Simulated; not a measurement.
# Sn4Cu4La2, r2SCAN: a self-consistent calculation at fixed positions

Program: an electronic-structure code (development build), plane waves with its own PAW datasets. The cell is strained, with displaced atoms. It was generated, and needn't be a real material.

## Input

Lengths are in Å, energies in eV and positions fractional. Keys for the starting density, mixing and convergence are left out.

```yaml
crystal:
  lattice:
    - [4.611559, 3.9e-05, -0.002199]
    - [3.9e-05, 4.618102, -0.004194]
    - [-0.005178, -0.009872, 10.860868]
  atoms:
    - { symbol: Sn, position: [0.955615, 0.485247, 0.854467] }
    - { symbol: Sn, position: [0.514178, 0.006801, 0.134864] }
    - { symbol: Cu, position: [0.060165, 0.506022, 0.643505] }
    - { symbol: Cu, position: [0.422673, 0.002605, 0.375217] }
    - { symbol: La, position: [0.034702, 0.507818, 0.258279] }
    - { symbol: La, position: [0.54064, 0.969761, 0.745195] }
    - { symbol: Sn, position: [0.011246, 0.995778, 0.517735] }
    - { symbol: Sn, position: [0.468862, 0.483651, 0.505236] }
    - { symbol: Cu, position: [0.9665, 0.046257, 0.971465] }
    - { symbol: Cu, position: [0.516481, 0.528956, 0.990736] }
kpoints:
  mp_grid: { grid: [4, 4, 2], shift: [0.0, 0.0, 0.5] }
magnetization:
  spin_polarized: false
scf:
  occupations: { method: fermi_dirac, width: 0.0348 }
  lower_state_search: "off"
hamiltonian:
  pseudopotentials: { kind: paw }
  xc: r2scan
basis:
  ecutwfc: 500
```

## Result

- Free energy: -63212.0848 eV per cell, -6321.2085 eV per atom (its zero depends on the PAW datasets)
- Energy extrapolated to zero smearing: -63212.0780 eV per cell
- Valence electrons: 154
- k-points at the start of the run: 16
- Spin: not polarised

Electrons near each atom are the smooth valence density's integral over a sphere (radii in Å: Sn 1.40, Cu 1.40, La 1.40). The spheres may overlap, only waves up to 11 Å⁻¹ are summed, and the values aren't ionic charges.

| Atom | Electrons |
|---|---|
| Sn 1 | 12.52 |
| Sn 2 | 12.29 |
| Cu 3 | 18.83 |
| Cu 4 | 18.62 |
| La 5 | 8.10 |
| La 6 | 8.15 |
| Sn 7 | 12.39 |
| Sn 8 | 12.38 |
| Cu 9 | 18.44 |
| Cu 10 | 18.37 |

Long-wave Fourier components of the smooth valence density, as its integral over the cell times exp(-iG·r), in electrons:

| h k l | d, Å | Re | Im |
|---|---|---|---|
| 0 0 1 | 10.861 | 1.77 | 8.36 |
| 0 0 2 | 5.430 | 32.7 | 5.33 |
| 0 1 0 | 4.618 | -0.41 | -2.08 |
| 1 0 0 | 4.612 | 0.30 | -7.50 |
| 0 1 -1 | 4.253 | -0.92 | 23.6 |
| 0 1 1 | 4.247 | -1.87 | -27.6 |
| 1 0 -1 | 4.246 | 5.13 | -9.22 |
| 1 0 1 | 4.243 | -6.50 | 48.2 |
| 0 0 3 | 3.620 | 20.9 | 8.55 |
| 0 1 -2 | 3.521 | 0.94 | -17.0 |
| 1 0 -2 | 3.517 | -4.35 | 9.76 |
| 0 1 2 | 3.515 | 5.99 | 10.7 |
| 1 0 2 | 3.513 | -7.06 | -4.55 |
| 1 1 0 | 3.263 | -6.10 | -4.58 |

This state isn't known to be the ground state.
